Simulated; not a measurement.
# Li2HfTeO6, a composed functional: a self-consistent calculation at fixed positions

Program: an electronic-structure code (development build), plane waves with its own PAW datasets. The cell is a known structure type with other elements put in, at an estimated volume. It was generated, and needn't be a real material.

## Input

Lengths are in Å, energies in eV and positions fractional. Keys for the starting density, mixing and convergence are left out.

```yaml
crystal:
  lattice:
    - [2.623914, 4.54475, 0.0]
    - [-2.623914, 4.54475, 0.0]
    - [-2.623914, 1.514913, 4.683533]
  atoms:
    - { symbol: Li, position: [0.286, 0.428, 0.858] }
    - { symbol: Li, position: [0.765, 0.47, 0.295] }
    - { symbol: Hf, position: [0.0002, 0.9996, 0.0006] }
    - { symbol: Te, position: [0.4942, 0.0116, 0.4826] }
    - { symbol: O, position: [0.127, 0.162, 0.213] }
    - { symbol: O, position: [0.711, 0.914, 0.213] }
    - { symbol: O, position: [0.375, 0.498, 0.213] }
    - { symbol: O, position: [0.223, 0.16, 0.731] }
    - { symbol: O, position: [0.617, 0.492, 0.731] }
    - { symbol: O, position: [0.891, 0.886, 0.731] }
kpoints:
  mp_grid: { grid: [3, 3, 2], shift: [0, 0, 0] }
magnetization:
  spin_polarized: false
scf:
  occupations: { method: fermi_dirac, width: 0.0749 }
hamiltonian:
  pseudopotentials: { kind: paw }
  xc:
    exchange: pbe
    correlation: pbe
    exx: { coeff: 0.457, omega: 0.206 }
basis:
  ecutwfc: 420
```

## Result

The hybrid ran on the mesh above. Its free energy and density were then corrected to a 4×5×4 mesh, by adding the change that a PBE run showed between the two meshes.

- Free energy: -26527.0097 eV per cell, -2652.7010 eV per atom (its zero depends on the PAW datasets)
- Valence electrons: 84
- k-points at the start of the run: 10
- Spin: not polarised

Electrons near each atom are the smooth valence density's integral over a sphere (radii in Å: Li 1.40, Hf 1.40, Te 1.40, O 0.95). The spheres may overlap, only waves up to 11 Å⁻¹ are summed, and the values aren't ionic charges.

| Atom | Electrons |
|---|---|
| Li 1 | 3.43 |
| Li 2 | 3.14 |
| Hf 3 | 24.54 |
| Te 4 | 14.35 |
| O 5 | 5.83 |
| O 6 | 5.84 |
| O 7 | 5.83 |
| O 8 | 5.75 |
| O 9 | 5.75 |
| O 10 | 5.75 |

Long-wave Fourier components of the smooth valence density, as its integral over the cell times exp(-iG·r), in electrons:

| h k l | d, Å | Re | Im |
|---|---|---|---|
| 0 0 1 | 4.684 | 12.0 | -1.42 |
| 1 1 0 | 4.324 | 8.61 | 1.15 |
| 0 1 1 | 4.324 | 8.61 | -1.15 |
| 1 0 0 | 4.324 | 8.61 | -1.15 |
| 0 1 0 | 3.816 | 29.8 | -5.07 |
| 1 0 -1 | 3.816 | 29.8 | -5.07 |
| 1 1 1 | 3.816 | 29.8 | 5.07 |
| 1 1 -1 | 2.779 | 23.9 | -0.36 |
| 0 1 2 | 2.779 | 23.9 | 0.36 |
| 1 0 1 | 2.779 | 23.9 | 0.36 |
| 1 2 1 | 2.624 | 15.8 | -0.46 |
| 1 -1 -1 | 2.624 | 15.8 | -0.46 |
| 2 1 0 | 2.624 | 15.8 | 0.46 |
| 1 0 -2 | 2.390 | 7.21 | 0.79 |

This state isn't known to be the ground state.
